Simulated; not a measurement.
# SnRb2Cr6, r2SCAN: a self-consistent calculation at fixed positions

Program: an electronic-structure code (development build), plane waves with its own PAW datasets. The cell is a slab in vacuum. It was generated, and needn't be a real material.

## Input

Lengths are in Å, energies in eV and positions fractional. Keys for the starting density, mixing and convergence are left out.

```yaml
crystal:
  lattice:
    - [6.516184, 0.0, 0.0]
    - [0.215555, -6.312709, 0.0]
    - [0.0, 0.0, 19.50745632]
  atoms:
    - { symbol: Sn, position: [0.130616, 0.87106, 0.4438041] }
    - { symbol: Rb, position: [0.592838, 0.871365, 0.56426918] }
    - { symbol: Rb, position: [0.125286, 0.357172, 0.54487056] }
    - { symbol: Cr, position: [0.42736, 0.107001, 0.43573082] }
    - { symbol: Cr, position: [0.360023, 0.608875, 0.43785829] }
    - { symbol: Cr, position: [0.912702, 0.609119, 0.44754823] }
    - { symbol: Cr, position: [0.867784, 0.114389, 0.43810036] }
    - { symbol: Cr, position: [0.101713, 0.89501, 0.55892422] }
    - { symbol: Cr, position: [0.607506, 0.377312, 0.55662889] }
kpoints:
  mp_grid: { grid: [3, 3, 1], shift: [0.5, 0.0, 0.0] }
magnetization:
  spin_polarized: false
scf:
  occupations: { method: gaussian, width: 0.0124 }
  lower_state_search: "off"
hamiltonian:
  pseudopotentials: { kind: paw }
  xc: r2scan
efield:
  axis: 3
  dipole_correction: true
  amplitude: 0.26
basis:
  ecutwfc: 500
```

## Result

- Free energy: -32856.8528 eV per cell, -3650.7614 eV per atom (its zero depends on the PAW datasets)
- Energy extrapolated to zero smearing: -32856.8519 eV per cell
- Valence electrons: 116
- k-points at the start of the run: 5
- Spin: not polarised

Electrons near each atom are the smooth valence density's integral over a sphere (radii in Å: Sn 1.40, Rb 1.40, Cr 1.40). The spheres may overlap, only waves up to 11 Å⁻¹ are summed, and the values aren't ionic charges.

| Atom | Electrons |
|---|---|
| Sn 1 | 13.36 |
| Rb 2 | 7.55 |
| Rb 3 | 7.61 |
| Cr 4 | 12.91 |
| Cr 5 | 13.16 |
| Cr 6 | 13.16 |
| Cr 7 | 13.09 |
| Cr 8 | 13.16 |
| Cr 9 | 12.77 |

Long-wave Fourier components of the smooth valence density, as its integral over the cell times exp(-iG·r), in electrons:

| h k l | d, Å | Re | Im |
|---|---|---|---|
| 0 0 1 | 19.508 | -107 | -9.65 |
| 0 0 2 | 9.754 | 81.6 | 17.3 |
| 1 0 0 | 6.512 | 7.70 | -9.13 |
| 0 0 3 | 6.503 | -47.0 | -21.7 |
| 0 1 0 | 6.313 | 9.61 | 7.16 |
| 1 0 1 | 6.177 | -11.0 | 5.70 |
| 1 0 -1 | 6.177 | -4.13 | 11.2 |
| 0 1 1 | 6.006 | -6.19 | -8.88 |
| 0 1 -1 | 6.006 | -10.6 | -4.28 |
| 1 0 2 | 5.416 | 13.2 | -1.48 |
| 1 0 -2 | 5.416 | 1.15 | -11.5 |
| 0 1 2 | 5.300 | 0.91 | 9.14 |
| 0 1 -2 | 5.300 | 9.50 | 0.85 |
| 0 0 4 | 4.877 | 10.4 | 22.1 |

This state isn't known to be the ground state.
